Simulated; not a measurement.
# Ni4SrBaO8, PBE +U: a self-consistent calculation at fixed positions

Program: an electronic-structure code (development build), plane waves with its own PAW datasets. The cell is a known structure type with other elements put in, at an estimated volume. It was generated, and needn't be a real material.

## Input

Lengths are in Å, energies in eV and positions fractional. Keys for the starting density, mixing and convergence are left out.

```yaml
crystal:
  lattice:
    - [0.0, 0.0, 4.93033437]
    - [3.94230886, -4.39841935, 2.46516718]
    - [3.94230886, 4.39841935, -2.46516718]
  atoms:
    - { symbol: Ni, position: [0.6284, 0.1244, 0.4588], spin: 2.0 }
    - { symbol: Ni, position: [0.294, 0.8756, 0.5412], spin: 2.0 }
    - { symbol: Ni, position: [0.6284, 0.5412, 0.8756], spin: 2.0 }
    - { symbol: Ni, position: [0.294, 0.4588, 0.1244], spin: 2.0 }
    - { symbol: Sr, position: [0.9339, 0.5, 0.5], spin: 0.0 }
    - { symbol: Ba, position: [0.0, 0.0, 0.0], spin: 0.0 }
    - { symbol: O, position: [0.2746, 0.1245, 0.4633], spin: 0.0 }
    - { symbol: O, position: [0.9358, 0.8755, 0.5367], spin: 0.0 }
    - { symbol: O, position: [0.2746, 0.5367, 0.8755], spin: 0.0 }
    - { symbol: O, position: [0.9358, 0.4633, 0.1245], spin: 0.0 }
    - { symbol: O, position: [0.4086, 0.6704, 0.3296], spin: 0.0 }
    - { symbol: O, position: [0.7494, 0.3296, 0.6704], spin: 0.0 }
    - { symbol: O, position: [0.581, 0.1872, 0.1872], spin: 0.0 }
    - { symbol: O, position: [0.581, 0.8128, 0.8128], spin: 0.0 }
kpoints:
  mp_grid: { grid: [4, 3, 3], shift: [0.5, 0.0, 0.0] }
magnetization:
  spin_polarized: true
scf:
  occupations: { method: fermi_dirac }
hamiltonian:
  pseudopotentials: { kind: paw }
  xc: pbe
  hubbard:
    projectors: all-electron-ortho-atomic
    sites: [{ species: Ni, l: d, u_eff: 2.5 }]
total_charge: -1
basis:
  ecutwfc: 420
```

## Result

- Free energy: -37372.6471 eV per cell, -2669.4748 eV per atom (its zero depends on the PAW datasets)
- Energy extrapolated to zero smearing: -37372.5896 eV per cell
- Valence electrons: 141
- k-points at the start of the run: 18 (the crystal's symmetry wasn't imposed)
- Spin: collinear
- Total spin moment of the cell: about 0.0 μB

Electrons near each atom are the smooth valence density's integral over a sphere (radii in Å: Ni 1.38, Sr 1.40, Ba 1.40, O 0.95). The spheres may overlap, only waves up to 11 Å⁻¹ are summed, and the values aren't ionic charges. The spin moments are the program's own, from other spheres that don't overlap.

| Atom | Electrons | Spin moment, μB |
|---|---|---|
| Ni 1 | 19.51 | 1.41 |
| Ni 2 | 19.51 | -1.41 |
| Ni 3 | 19.51 | -1.41 |
| Ni 4 | 19.51 | 1.41 |
| Sr 5 | 8.43 | 0.00 |
| Ba 6 | 7.45 | 0.00 |
| O 7 | 5.83 | 0.00 |
| O 8 | 5.83 | 0.00 |
| O 9 | 5.83 | 0.00 |
| O 10 | 5.83 | 0.00 |
| O 11 | 5.84 | 0.00 |
| O 12 | 5.84 | 0.00 |
| O 13 | 5.76 | 0.32 |
| O 14 | 5.76 | -0.32 |

Long-wave Fourier components of the smooth valence density, as its integral over the cell times exp(-iG·r), in electrons:

| h k l | d, Å | Re | Im |
|---|---|---|---|
| 0 0 1 | 5.871 | -13.1 | 0.00 |
| 0 1 0 | 5.871 | -13.1 | 0.00 |
| 0 1 -1 | 4.398 | -25.0 | 0.00 |
| 1 0 0 | 4.301 | -23.4 | -3.40 |
| 1 1 -1 | 4.301 | -23.4 | -3.40 |
| 1 0 -1 | 4.180 | 16.0 | 1.63 |
| 1 1 0 | 4.180 | 16.0 | 1.63 |
| 0 1 1 | 3.942 | -54.8 | 0.00 |
| 1 0 1 | 3.030 | -13.0 | -1.22 |
| 1 -1 0 | 3.030 | -13.0 | -1.22 |
| 1 1 -2 | 3.030 | -13.0 | -1.22 |
| 1 2 -1 | 3.030 | -13.0 | -1.22 |
| 0 0 2 | 2.936 | 28.1 | 0.00 |
| 0 2 0 | 2.936 | 28.1 | 0.00 |

This state isn't known to be the ground state.
